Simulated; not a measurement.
# DyGe6Ir6, a composed functional: a self-consistent calculation at fixed positions

Program: an electronic-structure code (development build), plane waves with its own PAW datasets. The cell is a slab in vacuum. It was generated, and needn't be a real material.

## Input

Lengths are in Å, energies in eV and positions fractional. Keys for the starting density, mixing and convergence are left out.

```yaml
crystal:
  lattice:
    - [5.273266, 0.0, 0.0]
    - [0.644953, -7.982024, 0.0]
    - [0.0, 0.0, 15.697443]
  atoms:
    - { symbol: Dy, position: [0.478401, 0.003823, 0.254378] }
    - { symbol: Ge, position: [0.376736, 0.50071, 0.053428] }
    - { symbol: Ge, position: [0.955384, 0.50481, 0.158604] }
    - { symbol: Ge, position: [0.427326, 0.960278, 0.039035] }
    - { symbol: Ge, position: [0.923044, 0.998518, 0.135707] }
    - { symbol: Ge, position: [0.492539, 0.367952, 0.24236] }
    - { symbol: Ge, position: [0.454298, 0.693288, 0.245256] }
    - { symbol: Ir, position: [0.695008, 0.234294, 0.086815] }
    - { symbol: Ir, position: [0.906923, 0.241272, 0.23754] }
    - { symbol: Ir, position: [0.202926, 0.289753, 0.089486] }
    - { symbol: Ir, position: [0.183154, 0.753698, 0.10429] }
    - { symbol: Ir, position: [0.933464, 0.7782, 0.236076] }
    - { symbol: Ir, position: [0.668591, 0.766402, 0.084607] }
kpoints:
  mp_grid: { grid: [4, 3, 1], shift: [0.0, 0.0, 0.0] }
magnetization:
  spin_polarized: false
scf:
  occupations: { method: fermi_dirac }
  lower_state_search: "off"
hamiltonian:
  pseudopotentials: { kind: paw }
  xc: { exchange: { rpw86: 0.66, rpbe: 0.34 }, correlation: vwn5 }
basis:
  ecutwfc: 420
```

## Result

- Free energy: -109328.7128 eV per cell, -8409.9010 eV per atom (its zero depends on the PAW datasets)
- Energy extrapolated to zero smearing: -109328.3802 eV per cell
- Valence electrons: 206
- k-points at the start of the run: 7
- Spin: not polarised

Electrons near each atom are the smooth valence density's integral over a sphere (radii in Å: Dy 1.40, Ge 1.40, Ir 1.40). The spheres may overlap, only waves up to 11 Å⁻¹ are summed, and the values aren't ionic charges.

| Atom | Electrons |
|---|---|
| Dy 1 | 18.00 |
| Ge 2 | 13.76 |
| Ge 3 | 13.39 |
| Ge 4 | 13.66 |
| Ge 5 | 13.80 |
| Ge 6 | 13.05 |
| Ge 7 | 13.10 |
| Ir 8 | 16.12 |
| Ir 9 | 16.08 |
| Ir 10 | 16.39 |
| Ir 11 | 16.54 |
| Ir 12 | 16.17 |
| Ir 13 | 16.45 |

Long-wave Fourier components of the smooth valence density, as its integral over the cell times exp(-iG·r), in electrons:

| h k l | d, Å | Re | Im |
|---|---|---|---|
| 0 0 1 | 15.697 | 102 | -146 |
| 0 1 0 | 7.982 | 7.76 | 6.23 |
| 0 0 2 | 7.849 | -34.9 | -102 |
| 0 1 1 | 7.115 | 4.88 | -2.64 |
| 0 1 -1 | 7.115 | -3.87 | 8.90 |
| 0 1 2 | 5.596 | -0.46 | 1.40 |
| 0 1 -2 | 5.596 | -6.67 | -3.92 |
| 1 0 0 | 5.256 | -14.3 | 1.83 |
| 0 0 3 | 5.232 | -23.3 | -13.9 |
| 1 0 1 | 4.984 | 2.50 | -2.63 |
| 1 0 -1 | 4.984 | -13.9 | -9.71 |
| 1 1 0 | 4.562 | 0.76 | 8.36 |
| 1 1 1 | 4.381 | 5.07 | 3.87 |
| 1 1 -1 | 4.381 | -6.40 | 9.47 |

This state isn't known to be the ground state.
